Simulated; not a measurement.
# SrAu5, r2SCAN: a self-consistent calculation at fixed positions

Program: an electronic-structure code (development build), plane waves with its own PAW datasets. The cell is a known structure type with other elements put in, at an estimated volume, with no exact symmetry. It was generated, and needn't be a real material.

## Input

Lengths are in Å, energies in eV and positions fractional. Keys for the starting density, mixing and convergence are left out.

```yaml
crystal:
  lattice:
    - [2.73395614, 4.90361881, -0.13579103]
    - [-2.91362527, 5.00735172, -0.16896762]
    - [0.02721571, -0.14433861, 4.57670028]
  atoms:
    - { symbol: Sr, position: [0.984086, 0.009767, 0.979508] }
    - { symbol: Au, position: [0.40169, 0.309757, 0.030435] }
    - { symbol: Au, position: [0.600176, 0.716274, 0.938933] }
    - { symbol: Au, position: [0.535038, 0.49981, 0.494408] }
    - { symbol: Au, position: [0.472626, 0.022797, 0.564658] }
    - { symbol: Au, position: [0.015201, 0.482515, 0.517548] }
kpoints:
  mp_grid: { grid: [4, 4, 4], shift: [0.0, 0.5, 0.5] }
magnetization:
  spin_polarized: false
scf:
  occupations: { method: fermi_dirac }
  lower_state_search: "off"
hamiltonian:
  pseudopotentials: { kind: paw }
  xc: r2scan
basis:
  ecutwfc: 500
```

## Result

- Free energy: -69373.4027 eV per cell, -11562.2338 eV per atom (its zero depends on the PAW datasets)
- Energy extrapolated to zero smearing: -69373.3718 eV per cell
- Valence electrons: 105
- k-points at the start of the run: 32
- Spin: not polarised

Electrons near each atom are the smooth valence density's integral over a sphere (radii in Å: Sr 1.40, Au 1.40). The spheres may overlap, only waves up to 11 Å⁻¹ are summed, and the values aren't ionic charges.

| Atom | Electrons |
|---|---|
| Sr 1 | 8.02 |
| Au 2 | 18.02 |
| Au 3 | 18.17 |
| Au 4 | 18.07 |
| Au 5 | 18.16 |
| Au 6 | 17.91 |

Long-wave Fourier components of the smooth valence density, as the integral over the cell of the density times exp(-iG·r), in electrons:

| h k l | d, Å | Re | Im |
|---|---|---|---|
| 0 1 0 | 4.980 | -17.9 | -3.73 |
| 1 1 0 | 4.946 | -19.2 | -2.94 |
| 1 0 0 | 4.828 | -33.6 | 0.10 |
| 0 0 1 | 4.570 | -8.61 | 10.9 |
| 1 1 -1 | 3.465 | 2.65 | 12.8 |
| 0 1 -1 | 3.437 | 18.3 | -2.00 |
| 1 0 -1 | 3.355 | -0.23 | 5.02 |
| 0 1 1 | 3.302 | 5.76 | 7.25 |
| 1 0 1 | 3.284 | -6.54 | -3.67 |
| 1 1 1 | 3.257 | 15.8 | -2.71 |
| 1 2 0 | 2.893 | 15.6 | 1.20 |
| 1 -1 0 | 2.822 | 11.0 | -1.60 |
| 2 1 0 | 2.804 | 11.7 | 6.65 |
| 1 2 -1 | 2.513 | 30.8 | -7.32 |

This state isn't known to be the ground state.
